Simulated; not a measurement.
# Sr2Au2Bi2, r2SCAN: a self-consistent calculation at fixed positions

Program: an electronic-structure code (development build), plane waves with its own PAW datasets. The cell is strained, with displaced atoms. It was generated, and needn't be a real material.

## Input

Lengths are in Å, energies in eV and positions fractional. Keys for the starting density, mixing and convergence are left out.

```yaml
crystal:
  lattice:
    - [2.365121, 4.031398, 0.045871]
    - [-2.481718, 4.098715, 0.027715]
    - [0.032854, 0.07688, 8.427693]
  atoms:
    - { symbol: Sr, position: [0.323449, 0.345149, 0.2606] }
    - { symbol: Sr, position: [0.653257, 0.664809, 0.759436] }
    - { symbol: Au, position: [0.975028, 0.992114, 0.994588] }
    - { symbol: Au, position: [0.99472, 0.994538, 0.498163] }
    - { symbol: Bi, position: [0.312575, 0.356571, 0.742961] }
    - { symbol: Bi, position: [0.645532, 0.700786, 0.246794] }
kpoints:
  mp_grid: { grid: [5, 4, 2], shift: [0.0, 0.0, 0.5] }
magnetization:
  spin_polarized: false
scf:
  occupations: { method: fermi_dirac }
  lower_state_search: "off"
hamiltonian:
  pseudopotentials: { kind: paw }
  xc: r2scan
basis:
  ecutwfc: 500
```

## Result

- Free energy: -58257.5844 eV per cell, -9709.5974 eV per atom (its zero depends on the PAW datasets)
- Energy extrapolated to zero smearing: -58257.5407 eV per cell
- Valence electrons: 88
- k-points at the start of the run: 20
- Spin: not polarised

Electrons near each atom are the smooth valence density's integral over a sphere (radii in Å: Sr 1.40, Au 1.40, Bi 1.40). The spheres may overlap, only waves up to 11 Å⁻¹ are summed, and the values aren't ionic charges.

| Atom | Electrons |
|---|---|
| Sr 1 | 8.30 |
| Sr 2 | 8.32 |
| Au 3 | 17.72 |
| Au 4 | 17.72 |
| Bi 5 | 13.08 |
| Bi 6 | 13.08 |

Long-wave Fourier components of the smooth valence density, as the integral over the cell of the density times exp(-iG·r), in electrons:

| h k l | d, Å | Re | Im |
|---|---|---|---|
| 0 0 1 | 8.427 | -0.40 | 0.39 |
| 0 1 0 | 4.215 | 13.0 | 3.22 |
| 0 0 2 | 4.213 | -4.50 | 1.62 |
| 1 0 0 | 4.111 | 12.4 | 0.94 |
| 1 1 0 | 4.063 | 12.2 | 4.24 |
| 0 1 1 | 3.773 | 7.41 | -1.12 |
| 0 1 -1 | 3.766 | -6.93 | 3.83 |
| 1 0 1 | 3.718 | 6.54 | 4.66 |
| 1 1 1 | 3.687 | -6.39 | 2.25 |
| 1 0 -1 | 3.671 | -6.79 | 1.07 |
| 1 1 -1 | 3.634 | 6.10 | -0.78 |
| 0 1 2 | 2.983 | 35.2 | 0.47 |
| 0 1 -2 | 2.976 | 35.7 | -1.47 |
| 1 0 2 | 2.966 | 35.0 | 4.47 |

This state isn't known to be the ground state.
